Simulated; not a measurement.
# LiBa2OsO6, PBE: a self-consistent calculation at fixed positions

Program: an electronic-structure code (development build), plane waves with its own PAW datasets. The cell is strained, with displaced atoms. It was generated, and needn't be a real material.

## Input

Lengths are in Å, energies in eV and positions fractional. Keys for the starting density, mixing and convergence are left out.

```yaml
crystal:
  lattice:
    - [0.092131, 4.039465, 4.146235]
    - [4.11056, 0.051602, 4.186764]
    - [4.09711, 4.066545, 0.065052]
  atoms:
    - { symbol: Li, position: [0.476299, 0.500135, 0.524346] }
    - { symbol: Ba, position: [0.245862, 0.231126, 0.278983] }
    - { symbol: Ba, position: [0.739919, 0.748355, 0.756557] }
    - { symbol: Os, position: [0.99957, 0.009027, 0.98709] }
    - { symbol: O, position: [0.791666, 0.233828, 0.231831] }
    - { symbol: O, position: [0.21381, 0.752724, 0.246021] }
    - { symbol: O, position: [0.245468, 0.779021, 0.761261] }
    - { symbol: O, position: [0.78303, 0.228597, 0.776956] }
    - { symbol: O, position: [0.233607, 0.233737, 0.786177] }
    - { symbol: O, position: [0.797504, 0.754437, 0.229904] }
kpoints:
  mp_grid: { grid: [4, 4, 4], shift: [0.0, 0.5, 0.0] }
magnetization:
  spin_polarized: false
scf:
  occupations: { method: fermi_dirac }
  lower_state_search: "off"
hamiltonian:
  pseudopotentials: { kind: paw }
  xc: pbe
basis:
  ecutwfc: 420
```

## Result

- Free energy: -26897.9279 eV per cell, -2689.7928 eV per atom (its zero depends on the PAW datasets)
- Energy extrapolated to zero smearing: -26897.8492 eV per cell
- Valence electrons: 75
- k-points at the start of the run: 32
- Spin: not polarised

Electrons near each atom are the smooth valence density's integral over a sphere (radii in Å: Li 1.40, Ba 1.40, Os 1.40, O 0.95). The spheres may overlap, only waves up to 11 Å⁻¹ are summed, and the values aren't ionic charges.

| Atom | Electrons |
|---|---|
| Li 1 | 2.94 |
| Ba 2 | 7.40 |
| Ba 3 | 7.39 |
| Os 4 | 16.52 |
| O 5 | 5.68 |
| O 6 | 5.70 |
| O 7 | 5.74 |
| O 8 | 5.84 |
| O 9 | 5.70 |
| O 10 | 5.69 |

Long-wave Fourier components of the smooth valence density, as its integral over the cell times exp(-iG·r), in electrons:

| h k l | d, Å | Re | Im |
|---|---|---|---|
| 1 1 1 | 4.782 | 14.8 | -0.04 |
| 0 1 0 | 4.701 | 13.5 | -0.56 |
| 0 0 1 | 4.683 | 12.8 | 1.13 |
| 1 0 0 | 4.640 | 15.5 | -0.77 |
| 1 1 0 | 4.133 | 13.1 | -1.79 |
| 0 1 1 | 4.056 | 13.2 | 0.36 |
| 1 0 1 | 4.027 | 13.5 | -0.28 |
| 1 2 1 | 2.933 | 8.43 | 2.81 |
| 2 1 1 | 2.892 | 8.99 | 0.30 |
| 1 1 2 | 2.886 | 8.25 | 0.11 |
| 0 1 -1 | 2.876 | 7.99 | -2.20 |
| 1 0 -1 | 2.858 | 8.29 | 3.14 |
| 1 -1 0 | 2.830 | 8.07 | 0.53 |
| 2 2 1 | 2.508 | 6.38 | 0.01 |

This state isn't known to be the ground state.
